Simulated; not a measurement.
# Sc5Pd4Si6, BLYP: a self-consistent calculation at fixed positions

Program: an electronic-structure code (development build), plane waves with its own PAW datasets. The cell is strained, with displaced atoms. It was generated, and needn't be a real material.

## Input

Lengths are in Å, energies in eV and positions fractional. Keys for the starting density, mixing and convergence are left out.

```yaml
crystal:
  lattice:
    - [-1.970858, 4.760164, 6.663565]
    - [3.97925, 0.012418, 0.002416]
    - [2.000397, 4.804116, -6.686234]
  atoms:
    - { symbol: Sc, position: [0.000905, 0.00676, 0.994146] }
    - { symbol: Sc, position: [0.269917, 0.284674, 0.728568] }
    - { symbol: Sc, position: [0.734419, 0.751787, 0.271107] }
    - { symbol: Sc, position: [0.660916, 0.509435, 0.673479] }
    - { symbol: Sc, position: [0.343075, 0.52108, 0.315458] }
    - { symbol: Pd, position: [0.426608, 0.179857, 0.103921] }
    - { symbol: Pd, position: [0.895934, 0.186589, 0.570228] }
    - { symbol: Pd, position: [0.561313, 0.833833, 0.890911] }
    - { symbol: Pd, position: [0.083295, 0.824087, 0.440537] }
    - { symbol: Si, position: [0.733026, 0.337098, 0.01963] }
    - { symbol: Si, position: [0.969201, 0.350418, 0.269272] }
    - { symbol: Si, position: [0.272794, 0.65181, 0.97305] }
    - { symbol: Si, position: [0.033664, 0.637863, 0.743428] }
    - { symbol: Si, position: [0.40371, 0.910289, 0.575878] }
    - { symbol: Si, position: [0.574459, 0.088583, 0.412462] }
kpoints:
  mp_grid: { grid: [3, 5, 3], shift: [0.0, 0.5, 0.5] }
magnetization:
  spin_polarized: false
scf:
  occupations: { method: fermi_dirac, width: 0.0391 }
  lower_state_search: "off"
hamiltonian:
  pseudopotentials: { kind: paw }
  xc: blyp
basis:
  ecutwfc: 420
```

## Result

- Free energy: -42507.7289 eV per cell, -2833.8486 eV per atom (its zero depends on the PAW datasets)
- Energy extrapolated to zero smearing: -42507.7188 eV per cell
- Valence electrons: 151
- k-points at the start of the run: 23
- Spin: not polarised

Electrons near each atom are the smooth valence density's integral over a sphere (radii in Å: Sc 1.40, Pd 1.40, Si 1.40). The spheres may overlap, only waves up to 11 Å⁻¹ are summed, and the values aren't ionic charges.

| Atom | Electrons |
|---|---|
| Sc 1 | 9.41 |
| Sc 2 | 9.67 |
| Sc 3 | 9.65 |
| Sc 4 | 9.61 |
| Sc 5 | 9.67 |
| Pd 6 | 17.58 |
| Pd 7 | 17.48 |
| Pd 8 | 17.52 |
| Pd 9 | 17.53 |
| Si 10 | 3.63 |
| Si 11 | 3.64 |
| Si 12 | 3.80 |
| Si 13 | 3.71 |
| Si 14 | 3.80 |
| Si 15 | 3.85 |

Long-wave Fourier components of the smooth valence density, as its integral over the cell times exp(-iG·r), in electrons:

| h k l | d, Å | Re | Im |
|---|---|---|---|
| 0 0 1 | 7.793 | -5.56 | 1.50 |
| 1 0 0 | 7.758 | -5.80 | 0.33 |
| 1 0 -1 | 6.676 | -23.1 | -3.02 |
| 1 0 1 | 4.782 | -36.3 | -2.16 |
| 1 0 -2 | 4.043 | 13.2 | 0.18 |
| 2 0 -1 | 4.028 | -0.55 | 0.41 |
| 0 0 2 | 3.896 | 10.3 | -0.55 |
| 2 0 0 | 3.879 | 16.7 | 3.60 |
| 0 1 0 | 3.815 | 13.8 | 0.24 |
| 1 -1 -1 | 3.812 | 19.0 | 2.31 |
| 0 1 1 | 3.682 | 14.8 | -2.26 |
| 1 -1 0 | 3.666 | 14.8 | 1.93 |
| 2 0 -2 | 3.338 | 1.10 | -4.98 |
| 1 -1 -2 | 3.225 | 1.27 | -3.48 |

This state isn't known to be the ground state.
